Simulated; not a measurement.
# Ga20, PBE: a self-consistent calculation at fixed positions

Program: an electronic-structure code (development build), plane waves with its own PAW datasets. The cell is a slab in vacuum. It was generated, and needn't be a real material.

## Input

Lengths are in Å, energies in eV and positions fractional. Keys for the starting density, mixing and convergence are left out.

```yaml
crystal:
  lattice:
    - [2.894883, 0.0, 0.0]
    - [1.445597, 4.058679, 0.0]
    - [0.0, 0.0, 44.304352]
  atoms:
    - { symbol: Ga, position: [0.125567, 0.777796, 0.017955] }
    - { symbol: Ga, position: [0.151894, 0.741851, 0.087077] }
    - { symbol: Ga, position: [0.155063, 0.751992, 0.156754] }
    - { symbol: Ga, position: [0.082161, 0.751304, 0.233286] }
    - { symbol: Ga, position: [0.137687, 0.759347, 0.305394] }
    - { symbol: Ga, position: [0.160054, 0.744979, 0.37461] }
    - { symbol: Ga, position: [0.021911, 0.76214, 0.446493] }
    - { symbol: Ga, position: [0.226314, 0.719064, 0.514279] }
    - { symbol: Ga, position: [0.047619, 0.733812, 0.585077] }
    - { symbol: Ga, position: [0.131655, 0.694339, 0.657647] }
    - { symbol: Ga, position: [0.817096, 0.29354, 0.054174] }
    - { symbol: Ga, position: [0.864788, 0.278858, 0.131539] }
    - { symbol: Ga, position: [0.861545, 0.229422, 0.194684] }
    - { symbol: Ga, position: [0.885391, 0.258211, 0.26585] }
    - { symbol: Ga, position: [0.877322, 0.272251, 0.340091] }
    - { symbol: Ga, position: [0.888714, 0.250415, 0.411861] }
    - { symbol: Ga, position: [0.863661, 0.277667, 0.480082] }
    - { symbol: Ga, position: [0.856655, 0.229524, 0.553728] }
    - { symbol: Ga, position: [0.877015, 0.269158, 0.622489] }
    - { symbol: Ga, position: [0.832807, 0.255365, 0.695591] }
kpoints:
  mp_grid: { grid: [7, 5, 1], shift: [0.0, 0.5, 0.0] }
magnetization:
  spin_polarized: false
scf:
  occupations: { method: fermi_dirac }
  lower_state_search: "off"
hamiltonian:
  pseudopotentials: { kind: paw }
  xc: pbe
basis:
  ecutwfc: 420
```

## Result

- Free energy: -75658.2310 eV per cell, -3782.9115 eV per atom (its zero depends on the PAW datasets)
- Energy extrapolated to zero smearing: -75658.0932 eV per cell
- Valence electrons: 260
- k-points at the start of the run: 18
- Spin: not polarised

Electrons near each atom are the smooth valence density's integral over a sphere (radii in Å: Ga 1.40). The spheres may overlap, only waves up to 11 Å⁻¹ are summed, and the values aren't ionic charges.

| Atom | Electrons |
|---|---|
| Ga 1 | 11.76 |
| Ga 2 | 11.96 |
| Ga 3 | 12.14 |
| Ga 4 | 11.99 |
| Ga 5 | 11.95 |
| Ga 6 | 11.95 |
| Ga 7 | 12.02 |
| Ga 8 | 11.93 |
| Ga 9 | 11.97 |
| Ga 10 | 11.90 |
| Ga 11 | 11.97 |
| Ga 12 | 12.02 |
| Ga 13 | 11.99 |
| Ga 14 | 11.99 |
| Ga 15 | 11.96 |
| Ga 16 | 11.98 |
| Ga 17 | 12.02 |
| Ga 18 | 11.98 |
| Ga 19 | 11.95 |
| Ga 20 | 11.73 |

Long-wave Fourier components of the smooth valence density, as its integral over the cell times exp(-iG·r), in electrons:

| h k l | d, Å | Re | Im |
|---|---|---|---|
| 0 0 1 | 44.304 | -57.1 | -71.8 |
| 0 0 2 | 22.152 | 14.4 | -54.5 |
| 0 0 3 | 14.768 | 12.7 | -7.69 |
| 0 0 4 | 11.076 | -12.1 | -4.75 |
| 0 0 5 | 8.861 | -3.14 | -20.6 |
| 0 0 6 | 7.384 | 10.8 | -9.88 |
| 0 0 7 | 6.329 | 2.50 | -4.50 |
| 0 0 8 | 5.538 | -6.86 | -9.96 |
| 0 0 9 | 4.923 | 0.84 | -20.4 |
| 0 0 10 | 4.430 | -6.52 | 0.20 |
| 0 1 0 | 4.059 | -11.4 | -0.04 |
| 0 1 1 | 4.042 | 10.2 | 4.92 |
| 0 1 -1 | 4.042 | -1.33 | 9.24 |
| 0 0 11 | 4.028 | -8.99 | 4.57 |

This state isn't known to be the ground state.
